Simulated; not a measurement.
# Si6Nb3, PBE: a self-consistent calculation at fixed positions

Program: an electronic-structure code (development build), plane waves with its own PAW datasets. The cell is strained, with displaced atoms. It was generated, and needn't be a real material.

## Input

Lengths are in Å, energies in eV and positions fractional. Keys for the starting density, mixing and convergence are left out.

```yaml
crystal:
  lattice:
    - [4.709338, -0.013628, 0.007439]
    - [-2.366471, 4.02418, -0.010888]
    - [0.010224, -0.011376, 6.431632]
  atoms:
    - { symbol: Si, position: [0.173203, 0.329701, 0.995032] }
    - { symbol: Si, position: [0.837978, 0.17056, 0.666771] }
    - { symbol: Si, position: [0.666175, 0.826682, 0.33232] }
    - { symbol: Si, position: [0.845314, 0.682202, 0.995886] }
    - { symbol: Si, position: [0.142931, 0.814226, 0.66236] }
    - { symbol: Si, position: [0.327955, 0.18216, 0.32761] }
    - { symbol: Nb, position: [0.505808, 0.012714, 0.988859] }
    - { symbol: Nb, position: [0.515865, 0.506719, 0.671319] }
    - { symbol: Nb, position: [0.013657, 0.504604, 0.338332] }
kpoints:
  mp_grid: { grid: [5, 5, 3], shift: [0.5, 0.5, 0.5] }
magnetization:
  spin_polarized: false
scf:
  occupations: { method: fermi_dirac }
  lower_state_search: "off"
hamiltonian:
  pseudopotentials: { kind: paw }
  xc: pbe
basis:
  ecutwfc: 420
```

## Result

- Free energy: -17475.7805 eV per cell, -1941.7534 eV per atom (its zero depends on the PAW datasets)
- Energy extrapolated to zero smearing: -17475.7314 eV per cell
- Valence electrons: 63
- k-points at the start of the run: 38
- Spin: not polarised

Electrons near each atom are the smooth valence density's integral over a sphere (radii in Å: Si 1.40, Nb 1.40). The spheres may overlap, only waves up to 11 Å⁻¹ are summed, and the values aren't ionic charges.

| Atom | Electrons |
|---|---|
| Si 1 | 3.88 |
| Si 2 | 3.92 |
| Si 3 | 3.81 |
| Si 4 | 3.88 |
| Si 5 | 3.94 |
| Si 6 | 3.82 |
| Nb 7 | 11.81 |
| Nb 8 | 11.89 |
| Nb 9 | 11.86 |

Long-wave Fourier components of the smooth valence density, as its integral over the cell times exp(-iG·r), in electrons:

| h k l | d, Å | Re | Im |
|---|---|---|---|
| 0 0 1 | 6.432 | -0.01 | 1.21 |
| 1 -1 0 | 4.073 | -6.45 | -0.36 |
| 1 0 0 | 4.053 | -6.48 | 0.44 |
| 0 1 0 | 4.017 | -7.22 | 0.02 |
| 1 -1 1 | 3.448 | -5.01 | 9.91 |
| 1 -1 -1 | 3.434 | -6.73 | -10.8 |
| 1 0 1 | 3.430 | -8.35 | -11.2 |
| 1 0 -1 | 3.427 | -5.44 | 11.4 |
| 0 1 -1 | 3.413 | 13.1 | -1.19 |
| 0 1 1 | 3.402 | 12.8 | -0.70 |
| 0 0 2 | 3.216 | -0.07 | 1.56 |
| 1 -1 2 | 2.530 | -6.09 | -9.43 |
| 1 0 2 | 2.520 | -3.37 | 7.69 |
| 1 -1 -2 | 2.518 | -4.88 | 8.90 |

This state isn't known to be the ground state.
